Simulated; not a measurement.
# TaI, a composed functional: a self-consistent calculation at fixed positions

Program: an electronic-structure code (development build), plane waves with its own PAW datasets. The cell is a known structure type with other elements put in, at an estimated volume. It was generated, and needn't be a real material.

## Input

Lengths are in Å, energies in eV and positions fractional. Keys for the starting density, mixing and convergence are left out.

```yaml
crystal:
  lattice:
    - [0.0, 3.088068, 3.088068]
    - [3.088068, 0.0, 3.088068]
    - [3.088068, 3.088068, 0.0]
  atoms:
    - { symbol: Ta, position: [0.0, 0.0, 0.0] }
    - { symbol: I, position: [0.5, 0.5, 0.5] }
kpoints:
  mp_grid: { grid: [3, 3, 3], shift: [0, 0, 0] }
magnetization:
  spin_polarized: false
scf:
  occupations: { method: gaussian, width: 0.0171 }
hamiltonian:
  pseudopotentials: { kind: paw }
  xc:
    exchange: hjs_pbesol
    correlation: pbesol
    exx: { coeff: 0.238, omega: 0.165 }
basis:
  ecutwfc: 420
```

## Result

The hybrid ran on the mesh above. Its free energy and density were then corrected to a 5×5×5 mesh, by adding the change that a PBEsol run showed between the two meshes.

- Free energy: -17290.8245 eV per cell, -8645.4122 eV per atom (its zero depends on the PAW datasets)
- Valence electrons: 30
- k-points at the start of the run: 4
- Spin: not polarised

Electrons near each atom are the smooth valence density's integral over a sphere (radii in Å: Ta 1.40, I 1.40). The spheres may overlap, only waves up to 11 Å⁻¹ are summed, and the values aren't ionic charges.

| Atom | Electrons |
|---|---|
| Ta 1 | 10.77 |
| I 2 | 15.03 |

Long-wave Fourier components of the smooth valence density, as its integral over the cell times exp(-iG·r), in electrons:

| h k l | d, Å | Re | Im |
|---|---|---|---|
| 0 0 1 | 3.566 | -3.74 | 0.00 |
| 0 1 0 | 3.566 | -3.74 | 0.00 |
| 1 0 0 | 3.566 | -3.74 | 0.00 |
| 1 1 1 | 3.566 | -3.74 | 0.00 |
| 0 1 1 | 3.088 | 16.9 | 0.00 |
| 1 0 1 | 3.088 | 16.9 | 0.00 |
| 1 1 0 | 3.088 | 16.9 | 0.00 |
| 1 2 1 | 2.184 | 11.3 | 0.00 |
| 2 1 1 | 2.184 | 11.3 | 0.00 |
| 0 1 -1 | 2.184 | 11.3 | 0.00 |
| 1 0 -1 | 2.184 | 11.3 | 0.00 |
| 1 1 2 | 2.184 | 11.3 | 0.00 |
| 1 -1 0 | 2.184 | 11.3 | 0.00 |
| 0 1 2 | 1.862 | -2.88 | 0.00 |

This state isn't known to be the ground state.
